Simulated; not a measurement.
# S8Tb4K2Ag2, r2SCAN: a self-consistent calculation at fixed positions

Program: an electronic-structure code (development build), plane waves with its own PAW datasets. The cell is a known structure type with other elements put in, then strained and with its atoms displaced. It was generated, and needn't be a real material.

## Input

Lengths are in Å, energies in eV and positions fractional. Keys for the starting density, mixing and convergence are left out.

```yaml
crystal:
  lattice:
    - [3.994237, -0.028088, -0.007695]
    - [2.044633, -6.792369, 0.089087]
    - [0.026587, 0.189827, -13.704436]
  atoms:
    - { symbol: S, position: [0.44313, 0.135744, 0.751634] }
    - { symbol: S, position: [0.569855, 0.858012, 0.249956] }
    - { symbol: Tb, position: [0.377157, 0.260182, 0.934328] }
    - { symbol: Tb, position: [0.633367, 0.733146, 0.436679] }
    - { symbol: Tb, position: [0.630196, 0.732281, 0.063419] }
    - { symbol: Tb, position: [0.381323, 0.269138, 0.561075] }
    - { symbol: K, position: [0.116284, 0.778026, 0.747387] }
    - { symbol: K, position: [0.889511, 0.214166, 0.251649] }
    - { symbol: Ag, position: [0.841364, 0.326259, 0.750175] }
    - { symbol: Ag, position: [0.166296, 0.670464, 0.250594] }
    - { symbol: S, position: [0.265613, 0.47822, 0.393913] }
    - { symbol: S, position: [0.746438, 0.522709, 0.88955] }
    - { symbol: S, position: [0.734523, 0.527899, 0.609003] }
    - { symbol: S, position: [0.266188, 0.474579, 0.111974] }
    - { symbol: S, position: [0.002262, 0.998905, 0.998119] }
    - { symbol: S, position: [0.005914, 0.996568, 0.495221] }
kpoints:
  mp_grid: { grid: [5, 3, 2], shift: [0.5, 0.0, 0.5] }
magnetization:
  spin_polarized: false
scf:
  occupations: { method: gaussian, width: 0.01 }
  lower_state_search: standard
hamiltonian:
  pseudopotentials: { kind: paw }
  xc: r2scan
basis:
  ecutwfc: 500
```

## Result

- Free energy: -65372.3789 eV per cell, -4085.7737 eV per atom (its zero depends on the PAW datasets)
- Energy extrapolated to zero smearing: -65372.3789 eV per cell
- Valence electrons: 180
- k-points at the start of the run: 15
- Spin: not polarised

Electrons near each atom are the smooth valence density's integral over a sphere (radii in Å: S 1.32, Tb 1.40, K 1.40, Ag 1.40). The spheres may overlap, only waves up to 11 Å⁻¹ are summed, and the values aren't ionic charges.

| Atom | Electrons |
|---|---|
| S 1 | 5.57 |
| S 2 | 5.58 |
| Tb 3 | 16.76 |
| Tb 4 | 16.78 |
| Tb 5 | 16.76 |
| Tb 6 | 16.75 |
| K 7 | 7.84 |
| K 8 | 7.84 |
| Ag 9 | 18.48 |
| Ag 10 | 18.51 |
| S 11 | 5.52 |
| S 12 | 5.54 |
| S 13 | 5.50 |
| S 14 | 5.54 |
| S 15 | 5.37 |
| S 16 | 5.39 |

Long-wave Fourier components of the smooth valence density, as its integral over the cell times exp(-iG·r), in electrons:

| h k l | d, Å | Re | Im |
|---|---|---|---|
| 0 0 1 | 13.700 | -0.58 | -0.07 |
| 0 0 2 | 6.850 | 0.72 | 1.24 |
| 0 1 0 | 6.776 | -23.4 | 0.27 |
| 0 1 -1 | 6.141 | -45.3 | -0.56 |
| 0 1 1 | 6.008 | 46.9 | -0.16 |
| 0 1 -2 | 4.885 | 6.66 | -0.88 |
| 0 1 2 | 4.752 | 8.67 | 1.08 |
| 0 0 3 | 4.567 | -1.21 | -0.31 |
| 1 1 0 | 3.846 | -10.3 | 0.84 |
| 0 1 -3 | 3.836 | -27.6 | 1.31 |
| 1 0 0 | 3.816 | -13.9 | 0.89 |
| 0 1 3 | 3.740 | 28.9 | 1.67 |
| 1 1 -1 | 3.706 | -8.24 | -0.85 |
| 1 1 1 | 3.699 | 6.60 | -1.25 |

This state isn't known to be the ground state.
